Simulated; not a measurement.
# Te2, PBE: a self-consistent calculation at fixed positions

Program: an electronic-structure code (development build), plane waves with its own PAW datasets. The system is an isolated atom, molecule or cluster in a periodic box.

## Input

Lengths are in Å, energies in eV and positions fractional. Keys for the starting density, mixing and convergence are left out.

```yaml
crystal:
  lattice:
    - [10.030253, 0.0, 0.0]
    - [0.0, 9.383864, 0.0]
    - [0.0, 0.0, 7.663414]
  atoms:
    - { symbol: Te, position: [0.079822, 0.356759, 0.015217] }
    - { symbol: Te, position: [0.793077, 0.218076, 0.935357] }
kpoints:
  mp_grid: { grid: [1, 1, 1], shift: [0.0, 0.0, 0.0] }
magnetization:
  spin_polarized: false
scf:
  occupations: { method: fermi_dirac }
  lower_state_search: "off"
hamiltonian:
  pseudopotentials: { kind: paw }
  xc: pbe
basis:
  ecutwfc: 420
```

## Result

- Free energy: -13956.9710 eV per cell, -6978.4855 eV per atom (its zero depends on the PAW datasets)
- Energy extrapolated to zero smearing: -13956.8316 eV per cell
- Valence electrons: 32
- k-points at the start of the run: 1
- Spin: not polarised

Electrons near each atom are the smooth valence density's integral over a sphere (radii in Å: Te 1.40). The spheres may overlap, only waves up to 11 Å⁻¹ are summed, and the values aren't ionic charges.

| Atom | Electrons |
|---|---|
| Te 1 | 13.80 |
| Te 2 | 13.80 |

Long-wave Fourier components of the smooth valence density, as its integral over the cell times exp(-iG·r), in electrons:

| h k l | d, Å | Re | Im |
|---|---|---|---|
| 1 0 0 | 10.030 | 17.4 | 7.33 |
| 0 1 0 | 9.384 | -6.31 | -26.4 |
| 0 0 1 | 7.663 | 27.7 | 4.33 |
| 1 1 0 | 6.853 | 1.10 | -6.64 |
| 1 -1 0 | 6.853 | -14.9 | 20.3 |
| 1 0 1 | 6.090 | 9.58 | 5.93 |
| 1 0 -1 | 6.090 | 21.2 | 5.27 |
| 0 1 1 | 5.936 | -1.68 | -21.0 |
| 0 1 -1 | 5.936 | -10.1 | -24.6 |
| 1 1 1 | 5.108 | -0.09 | 0.28 |
| 1 1 -1 | 5.108 | 0.11 | -12.1 |
| 1 -1 1 | 5.108 | -13.8 | 13.7 |
| 1 -1 -1 | 5.108 | -11.6 | 22.3 |
| 2 0 0 | 5.015 | -4.01 | -4.11 |

This state isn't known to be the ground state.
